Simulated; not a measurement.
# Be3Te3, r2SCAN: a self-consistent calculation at fixed positions

Program: an electronic-structure code (development build), plane waves with its own PAW datasets. The cell is a slab in vacuum. It was generated, and needn't be a real material.

## Input

Lengths are in Å, energies in eV and positions fractional. Keys for the starting density, mixing and convergence are left out.

```yaml
crystal:
  lattice:
    - [3.864079, 0.0, 0.0]
    - [-2.139122, 3.400337, 0.0]
    - [0.0, 0.0, 21.652317]
  atoms:
    - { symbol: Be, position: [0.834988, 0.088286, 0.053769] }
    - { symbol: Be, position: [0.44126, 0.479854, 0.190891] }
    - { symbol: Be, position: [0.049355, 0.824014, 0.334581] }
    - { symbol: Te, position: [0.518636, 0.473162, 0.0867] }
    - { symbol: Te, position: [0.024635, 0.748408, 0.232694] }
    - { symbol: Te, position: [0.720616, 0.150614, 0.366388] }
kpoints:
  mp_grid: { grid: [6, 5, 1], shift: [0.5, 0.5, 0.0] }
magnetization:
  spin_polarized: false
scf:
  occupations: { method: methfessel_paxton, width: 0.0455 }
  lower_state_search: "off"
hamiltonian:
  pseudopotentials: { kind: paw }
  xc: r2scan
basis:
  ecutwfc: 500
```

## Result

- Free energy: -21264.1335 eV per cell, -3544.0223 eV per atom (its zero depends on the PAW datasets)
- Energy extrapolated to zero smearing: -21264.1333 eV per cell
- Valence electrons: 54
- k-points at the start of the run: 15
- Spin: not polarised

Electrons near each atom are the smooth valence density's integral over a sphere (radii in Å: Be 1.31, Te 1.40). The spheres may overlap, only waves up to 11 Å⁻¹ are summed, and the values aren't ionic charges.

| Atom | Electrons |
|---|---|
| Be 1 | 1.88 |
| Be 2 | 2.22 |
| Be 3 | 2.29 |
| Te 4 | 14.39 |
| Te 5 | 14.41 |
| Te 6 | 14.29 |

Long-wave Fourier components of the smooth valence density, as its integral over the cell times exp(-iG·r), in electrons:

| h k l | d, Å | Re | Im |
|---|---|---|---|
| 0 0 1 | 21.652 | 6.14 | -39.8 |
| 0 0 2 | 10.826 | -10.3 | -2.36 |
| 0 0 3 | 7.217 | 7.10 | -9.77 |
| 0 0 4 | 5.413 | -8.82 | -9.20 |
| 0 0 5 | 4.330 | 1.56 | -4.51 |
| 0 0 6 | 3.609 | -14.9 | -17.0 |
| 1 -1 0 | 3.446 | -0.30 | -8.77 |
| 1 -1 1 | 3.403 | 6.22 | -2.76 |
| 1 -1 -1 | 3.403 | 23.6 | -8.32 |
| 0 1 0 | 3.400 | -4.07 | 0.44 |
| 0 1 1 | 3.359 | -9.21 | 5.61 |
| 0 1 -1 | 3.359 | -16.2 | 3.56 |
| 1 -1 2 | 3.284 | -1.28 | -9.10 |
| 1 -1 -2 | 3.284 | 14.5 | 26.5 |

This state isn't known to be the ground state.
